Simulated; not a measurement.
# Ga6Hf4, a composed functional: a self-consistent calculation at fixed positions

Program: an electronic-structure code (development build), plane waves with its own PAW datasets. The cell is strained, with displaced atoms. It was generated, and needn't be a real material.

## Input

Lengths are in Å, energies in eV and positions fractional. Keys for the starting density, mixing and convergence are left out.

```yaml
crystal:
  lattice:
    - [-4.733761, 0.00737, 2.768031]
    - [4.735836, -0.0064, 2.771597]
    - [-0.008943, 6.877552, 2.771022]
  atoms:
    - { symbol: Ga, position: [0.611234, 0.625786, 0.010306] }
    - { symbol: Ga, position: [0.342185, 0.860456, 0.510383] }
    - { symbol: Hf, position: [0.786235, 0.14271, 0.103351] }
    - { symbol: Hf, position: [0.238828, 0.877992, 0.881834] }
    - { symbol: Hf, position: [0.900841, 0.031547, 0.596153] }
    - { symbol: Hf, position: [0.619479, 0.483355, 0.390713] }
    - { symbol: Ga, position: [0.198808, 0.581557, 0.233857] }
    - { symbol: Ga, position: [0.820411, 0.454388, 0.761443] }
    - { symbol: Ga, position: [0.308603, 0.444695, 0.748743] }
    - { symbol: Ga, position: [0.179433, 0.070136, 0.259942] }
kpoints:
  mp_grid: { grid: [2, 2, 2], shift: [0, 0, 0] }
magnetization:
  spin_polarized: false
scf:
  occupations: { method: fermi_dirac, width: 0.0213 }
hamiltonian:
  pseudopotentials: { kind: paw }
  xc:
    exchange: pbe
    correlation: pbe
    exx: { coeff: 0.24, omega: 0.11 }
basis:
  ecutwfc: 420
```

## Result

The hybrid ran on the mesh above. Its free energy and density were then corrected to a 4×4×3 mesh, by adding the change that a PBE run showed between the two meshes.

- Free energy: -85591.6762 eV per cell, -8559.1676 eV per atom (its zero depends on the PAW datasets)
- Valence electrons: 182
- k-points at the start of the run: 8
- Spin: not polarised

Electrons near each atom are the smooth valence density's integral over a sphere (radii in Å: Ga 1.40, Hf 1.40). The spheres may overlap, only waves up to 11 Å⁻¹ are summed, and the values aren't ionic charges.

| Atom | Electrons |
|---|---|
| Ga 1 | 12.30 |
| Ga 2 | 12.31 |
| Hf 3 | 23.90 |
| Hf 4 | 23.90 |
| Hf 5 | 23.89 |
| Hf 6 | 23.85 |
| Ga 7 | 12.33 |
| Ga 8 | 12.36 |
| Ga 9 | 12.30 |
| Ga 10 | 12.36 |

Long-wave Fourier components of the smooth valence density, as its integral over the cell times exp(-iG·r), in electrons:

| h k l | d, Å | Re | Im |
|---|---|---|---|
| 0 0 1 | 6.877 | -0.27 | 0.18 |
| 1 -1 0 | 4.735 | 1.92 | 0.14 |
| 0 1 0 | 4.519 | 7.42 | 1.68 |
| 1 0 1 | 4.518 | 11.3 | 6.44 |
| 0 1 1 | 4.516 | -7.42 | 10.4 |
| 1 0 0 | 4.513 | 2.65 | 3.96 |
| 1 -1 1 | 3.905 | -19.9 | -0.09 |
| 1 -1 -1 | 3.895 | -24.7 | 7.02 |
| 0 0 2 | 3.438 | -2.28 | -0.55 |
| 0 1 -1 | 3.312 | 13.4 | -3.70 |
| 1 0 2 | 3.312 | 14.7 | -2.14 |
| 0 1 2 | 3.308 | -0.26 | -16.0 |
| 1 0 -1 | 3.306 | -7.98 | -12.3 |
| 1 -1 2 | 2.786 | 53.3 | 4.28 |

This state isn't known to be the ground state.
